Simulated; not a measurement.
# Si4Ge4Al2, r2SCAN with spin-orbit coupling: a self-consistent calculation at fixed positions

Program: an electronic-structure code (development build), plane waves with its own PAW datasets. The cell is a known structure type with other elements put in, then strained and with its atoms displaced. It was generated, and needn't be a real material.

## Input

Lengths are in Å, energies in eV and positions fractional. Keys for the starting density, mixing and convergence are left out.

```yaml
crystal:
  lattice:
    - [6.481586, -0.056982, -0.06773]
    - [-0.056982, 6.257973, 0.001726]
    - [-0.041406, 0.001055, 3.87043]
  atoms:
    - { symbol: Si, position: [0.19694, 0.688549, 0.497725] }
    - { symbol: Si, position: [0.324399, 0.18376, 0.499575] }
    - { symbol: Si, position: [0.839774, 0.319334, 0.489216] }
    - { symbol: Si, position: [0.664921, 0.810732, 0.484097] }
    - { symbol: Ge, position: [0.618525, 0.135545, 0.999494] }
    - { symbol: Ge, position: [0.854729, 0.633529, 0.988411] }
    - { symbol: Ge, position: [0.372844, 0.887026, 0.986027] }
    - { symbol: Ge, position: [0.129891, 0.34691, 0.981536] }
    - { symbol: Al, position: [0.001535, 0.000219, 0.964362] }
    - { symbol: Al, position: [0.488592, 0.487217, 0.978453] }
kpoints:
  mp_grid: { grid: [3, 3, 5], shift: [0.0, 0.5, 0.5] }
magnetization:
  noncollinear: true
  spin_orbit: true
scf:
  occupations: { method: fermi_dirac }
hamiltonian:
  pseudopotentials: { kind: paw_fr }
  xc: r2scan
basis:
  ecutwfc: 500
```

## Result

- Free energy: -20828.6138 eV per cell, -2082.8614 eV per atom (its zero depends on the PAW datasets)
- Energy extrapolated to zero smearing: -20828.5516 eV per cell
- Valence electrons: 78
- k-points at the start of the run: 23
- Spin: spinor wavefunctions, with every site's spin moment under 0.01 μB

Electrons near each atom are the smooth valence density's integral over a sphere (radii in Å: Si 1.40, Ge 1.40, Al 1.40). The spheres may overlap, only waves up to 11 Å⁻¹ are summed, and the values aren't ionic charges.

| Atom | Electrons |
|---|---|
| Si 1 | 3.15 |
| Si 2 | 3.35 |
| Si 3 | 3.21 |
| Si 4 | 3.22 |
| Ge 5 | 13.41 |
| Ge 6 | 13.23 |
| Ge 7 | 13.46 |
| Ge 8 | 13.38 |
| Al 9 | 2.29 |
| Al 10 | 2.29 |

Long-wave Fourier components of the smooth valence density, as its integral over the cell times exp(-iG·r), in electrons:

| h k l | d, Å | Re | Im |
|---|---|---|---|
| 1 0 0 | 6.480 | -2.03 | -0.28 |
| 0 1 0 | 6.257 | 2.17 | -2.31 |
| 1 -1 0 | 4.542 | -17.5 | -1.92 |
| 1 1 0 | 4.461 | -22.1 | -2.94 |
| 0 0 1 | 3.870 | 38.7 | 3.14 |
| 1 0 -1 | 3.354 | -2.38 | -0.27 |
| 1 0 1 | 3.292 | -0.22 | 1.12 |
| 0 1 1 | 3.292 | 1.79 | -2.32 |
| 0 1 -1 | 3.291 | 1.93 | -1.50 |
| 2 0 0 | 3.240 | -4.32 | 0.07 |
| 0 2 0 | 3.129 | -6.53 | -0.47 |
| 1 -1 -1 | 2.968 | -13.5 | -1.87 |
| 1 1 -1 | 2.944 | -18.7 | -0.07 |
| 1 -1 1 | 2.924 | -14.0 | -2.49 |

This state isn't known to be the ground state.
